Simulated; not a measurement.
# La2TlSe6, a composed functional: a self-consistent calculation at fixed positions

Program: an electronic-structure code (development build), plane waves with its own PAW datasets. The cell is a known structure type with other elements put in, then strained and with its atoms displaced. It was generated, and needn't be a real material.

## Input

Lengths are in Å, energies in eV and positions fractional. Keys for the starting density, mixing and convergence are left out.

```yaml
crystal:
  lattice:
    - [0.023356, 5.794912, 0.080864]
    - [4.048556, 0.016989, -0.006748]
    - [2.054041, 2.748327, -11.073032]
  atoms:
    - { symbol: La, position: [0.311342, 0.759989, 0.353602] }
    - { symbol: La, position: [0.680909, 0.188011, 0.644336] }
    - { symbol: Tl, position: [0.998686, 0.971175, 0.005349] }
    - { symbol: Se, position: [0.250189, 0.205659, 0.534564] }
    - { symbol: Se, position: [0.786376, 0.783522, 0.430629] }
    - { symbol: Se, position: [0.63863, 0.400263, 0.193351] }
    - { symbol: Se, position: [0.139985, 0.383619, 0.199709] }
    - { symbol: Se, position: [0.375893, 0.581789, 0.779006] }
    - { symbol: Se, position: [0.868032, 0.701335, 0.791839] }
kpoints:
  mp_grid: { grid: [3, 5, 2], shift: [0.5, 0.5, 0.0] }
magnetization:
  spin_polarized: false
scf:
  occupations: { method: fermi_dirac }
  lower_state_search: "off"
hamiltonian:
  pseudopotentials: { kind: paw }
  xc: { exchange: rpbe, correlation: pbe }
basis:
  ecutwfc: 420
```

## Result

- Free energy: -56837.7969 eV per cell, -6315.3108 eV per atom (its zero depends on the PAW datasets)
- Energy extrapolated to zero smearing: -56837.6609 eV per cell
- Valence electrons: 131
- k-points at the start of the run: 16
- Spin: not polarised

Electrons near each atom are the smooth valence density's integral over a sphere (radii in Å: La 1.40, Tl 1.40, Se 1.40). The spheres may overlap, only waves up to 11 Å⁻¹ are summed, and the values aren't ionic charges.

| Atom | Electrons |
|---|---|
| La 1 | 8.31 |
| La 2 | 8.29 |
| Tl 3 | 11.14 |
| Se 4 | 15.07 |
| Se 5 | 14.97 |
| Se 6 | 14.85 |
| Se 7 | 14.88 |
| Se 8 | 14.92 |
| Se 9 | 14.90 |

Long-wave Fourier components of the smooth valence density, as its integral over the cell times exp(-iG·r), in electrons:

| h k l | d, Å | Re | Im |
|---|---|---|---|
| 0 0 1 | 11.107 | -12.2 | -2.76 |
| 1 0 0 | 5.644 | 6.80 | -0.06 |
| 1 0 1 | 5.567 | 8.67 | 0.09 |
| 0 0 2 | 5.553 | -19.0 | -1.30 |
| 1 0 -1 | 4.626 | 12.4 | 5.13 |
| 1 0 2 | 4.502 | 8.74 | 1.02 |
| 0 1 1 | 3.985 | -24.0 | 5.95 |
| 0 1 0 | 3.980 | -17.1 | 4.65 |
| 0 0 3 | 3.702 | -30.3 | -11.1 |
| 1 0 -2 | 3.574 | 17.3 | -5.85 |
| 0 1 2 | 3.557 | -1.13 | -0.90 |
| 0 1 -1 | 3.547 | 7.70 | -3.55 |
| 1 0 3 | 3.478 | 17.6 | 2.71 |
| 1 1 1 | 3.331 | 12.9 | 2.62 |

This state isn't known to be the ground state.
